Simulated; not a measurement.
# Sn, PBE: a self-consistent calculation at fixed positions

Program: an electronic-structure code (development build), plane waves with its own PAW datasets. The cell is a known structure type with other elements put in, at an estimated volume. It was generated, and needn't be a real material.

## Input

Lengths are in Å, energies in eV and positions fractional. Keys for the starting density, mixing and convergence are left out.

```yaml
crystal:
  lattice:
    - [-1.870372, 1.870372, 1.870372]
    - [1.870372, -1.870372, 1.870372]
    - [1.870372, 1.870372, -1.870372]
  atoms:
    - { symbol: Sn, position: [0.0, 0.0, 0.0] }
kpoints:
  mp_grid: { grid: [7, 7, 7], shift: [0.5, 0.5, 0.5] }
magnetization:
  spin_polarized: false
scf:
  occupations: { method: fermi_dirac, width: 0.0571 }
  lower_state_search: "off"
hamiltonian:
  pseudopotentials: { kind: paw }
  xc: pbe
basis:
  ecutwfc: 420
```

## Result

- Free energy: -6024.1022 eV per cell, -6024.1022 eV per atom (its zero depends on the PAW datasets)
- Energy extrapolated to zero smearing: -6024.0971 eV per cell
- Valence electrons: 14
- k-points at the start of the run: 20
- Spin: not polarised

Electrons near each atom are the smooth valence density's integral over a sphere (radii in Å: Sn 1.40). The spheres may overlap, only waves up to 11 Å⁻¹ are summed, and the values aren't ionic charges.

| Atom | Electrons |
|---|---|
| Sn 1 | 12.15 |

Long-wave Fourier components of the smooth valence density, as its integral over the cell times exp(-iG·r), in electrons:

| h k l | d, Å | Re | Im |
|---|---|---|---|
| 0 0 1 | 2.645 | 7.21 | 0.00 |
| 0 1 0 | 2.645 | 7.21 | 0.00 |
| 0 1 -1 | 2.645 | 7.21 | 0.00 |
| 1 0 0 | 2.645 | 7.21 | 0.00 |
| 1 0 -1 | 2.645 | 7.21 | 0.00 |
| 1 -1 0 | 2.645 | 7.21 | 0.00 |
| 1 -1 -1 | 1.870 | 4.74 | 0.00 |
| 1 1 -1 | 1.870 | 4.74 | 0.00 |
| 1 -1 1 | 1.870 | 4.74 | 0.00 |
| 0 1 1 | 1.527 | 3.40 | 0.00 |
| 0 1 -2 | 1.527 | 3.40 | 0.00 |
| 0 2 -1 | 1.527 | 3.40 | 0.00 |
| 1 0 1 | 1.527 | 3.40 | 0.00 |
| 1 0 -2 | 1.527 | 3.40 | 0.00 |

This state isn't known to be the ground state.
